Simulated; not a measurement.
# Cu2Ba2, PBEsol: a self-consistent calculation at fixed positions

Program: an electronic-structure code (development build), plane waves with its own PAW datasets. The cell is a known structure type with other elements put in, at an estimated volume. It was generated, and needn't be a real material.

## Input

Lengths are in Å, energies in eV and positions fractional. Keys for the starting density, mixing and convergence are left out.

```yaml
crystal:
  lattice:
    - [4.99110478, 0.0, 0.0]
    - [2.49555239, -5.86760301, 0.0]
    - [0.0, 0.0, -4.37074184]
  atoms:
    - { symbol: Cu, position: [0.425, 0.15, 0.75], spin: 1.0 }
    - { symbol: Cu, position: [0.575, 0.85, 0.25], spin: 1.0 }
    - { symbol: Ba, position: [0.132, 0.736, 0.75] }
    - { symbol: Ba, position: [0.868, 0.264, 0.25] }
kpoints:
  mp_grid: { grid: [4, 3, 4], shift: [0.5, 0.0, 0.0] }
magnetization:
  spin_polarized: true
scf:
  occupations: { method: fermi_dirac, width: 0.0143 }
hamiltonian:
  pseudopotentials: { kind: paw }
  xc: pbesol
basis:
  ecutwfc: 420
```

## Result

- Free energy: -24902.2908 eV per cell, -6225.5727 eV per atom (its zero depends on the PAW datasets)
- Energy extrapolated to zero smearing: -24902.2900 eV per cell
- Valence electrons: 58
- k-points at the start of the run: 18
- Spin: collinear, with every site's spin moment under 0.01 μB

Electrons near each atom are the smooth valence density's integral over a sphere (radii in Å: Cu 1.40, Ba 1.40). The spheres may overlap, only waves up to 11 Å⁻¹ are summed, and the values aren't ionic charges.

| Atom | Electrons |
|---|---|
| Cu 1 | 18.24 |
| Cu 2 | 18.24 |
| Ba 3 | 7.33 |
| Ba 4 | 7.33 |

Long-wave Fourier components of the smooth valence density, as the integral over the cell of the density times exp(-iG·r), in electrons:

| h k l | d, Å | Re | Im |
|---|---|---|---|
| 0 1 0 | 5.868 | 19.5 | 0.00 |
| 1 0 0 | 4.593 | -22.0 | 0.00 |
| 1 1 0 | 4.593 | -22.0 | 0.00 |
| 0 1 1 | 3.505 | 16.5 | 0.00 |
| 0 1 -1 | 3.505 | -16.5 | 0.00 |
| 1 0 1 | 3.166 | 19.1 | 0.00 |
| 1 0 -1 | 3.166 | -19.1 | 0.00 |
| 1 1 1 | 3.166 | -19.1 | 0.00 |
| 1 1 -1 | 3.166 | 19.1 | 0.00 |
| 1 2 0 | 3.079 | -10.2 | 0.00 |
| 1 -1 0 | 3.079 | -10.2 | 0.00 |
| 0 2 0 | 2.934 | -15.4 | 0.00 |
| 1 2 1 | 2.517 | -29.0 | 0.00 |
| 1 2 -1 | 2.517 | 29.0 | 0.00 |

This state isn't known to be the ground state.
